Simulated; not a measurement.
# K2GaSb5, a composed functional: a self-consistent calculation at fixed positions

Program: an electronic-structure code (development build), plane waves with its own PAW datasets. The cell is a known structure type with other elements put in, at an estimated volume. It was generated, and needn't be a real material.

## Input

Lengths are in Å, energies in eV and positions fractional. Keys for the starting density, mixing and convergence are left out.

```yaml
crystal:
  lattice:
    - [6.964685, 0.0, 0.0]
    - [0.0, 6.964685, 0.0]
    - [0.0, 0.0, 4.318922]
  atoms:
    - { symbol: K, position: [0.0, 0.5, 0.5] }
    - { symbol: K, position: [0.5, 0.0, 0.5] }
    - { symbol: Ga, position: [0.0, 0.0, 0.0] }
    - { symbol: Sb, position: [0.0, 0.0, 0.5] }
    - { symbol: Sb, position: [0.219, 0.219, 0.0] }
    - { symbol: Sb, position: [0.781, 0.219, 0.0] }
    - { symbol: Sb, position: [0.781, 0.781, 0.0] }
    - { symbol: Sb, position: [0.219, 0.781, 0.0] }
kpoints:
  mp_grid: { grid: [2, 2, 3], shift: [0, 0, 0] }
magnetization:
  spin_polarized: false
scf:
  occupations: { method: methfessel_paxton, width: 0.0859 }
hamiltonian:
  pseudopotentials: { kind: paw }
  xc:
    exchange: pbe
    correlation: pbe
    exx: { coeff: 0.398, omega: 0.306 }
basis:
  ecutwfc: 420
```

## Result

The hybrid ran on the mesh above. Its free energy and density were then corrected to a 3×3×4 mesh, by adding the change that a PBE run showed between the two meshes.

- Free energy: -39303.4027 eV per cell, -4912.9253 eV per atom (its zero depends on the PAW datasets)
- Valence electrons: 106
- k-points at the start of the run: 6
- Spin: not polarised

Electrons near each atom are the smooth valence density's integral over a sphere (radii in Å: K 1.40, Ga 1.40, Sb 1.40). The spheres may overlap, only waves up to 11 Å⁻¹ are summed, and the values aren't ionic charges.

| Atom | Electrons |
|---|---|
| K 1 | 7.97 |
| K 2 | 7.97 |
| Ga 3 | 14.80 |
| Sb 4 | 13.81 |
| Sb 5 | 13.42 |
| Sb 6 | 13.42 |
| Sb 7 | 13.42 |
| Sb 8 | 13.42 |

Long-wave Fourier components of the smooth valence density, as its integral over the cell times exp(-iG·r), in electrons:

| h k l | d, Å | Re | Im |
|---|---|---|---|
| 0 1 0 | 6.965 | 35.7 | 0.00 |
| 1 0 0 | 6.965 | 35.7 | 0.00 |
| 1 1 0 | 4.925 | 10.9 | 0.00 |
| 1 -1 0 | 4.925 | 10.9 | 0.00 |
| 0 0 1 | 4.319 | 31.4 | 0.00 |
| 0 1 1 | 3.671 | 7.73 | 0.00 |
| 0 1 -1 | 3.671 | 7.73 | 0.00 |
| 1 0 1 | 3.671 | 7.73 | 0.00 |
| 1 0 -1 | 3.671 | 7.73 | 0.00 |
| 0 2 0 | 3.482 | -5.75 | 0.00 |
| 2 0 0 | 3.482 | -5.75 | 0.00 |
| 1 1 1 | 3.247 | 12.1 | 0.00 |
| 1 1 -1 | 3.247 | 12.1 | 0.00 |
| 1 -1 1 | 3.247 | 12.1 | 0.00 |

This state isn't known to be the ground state.
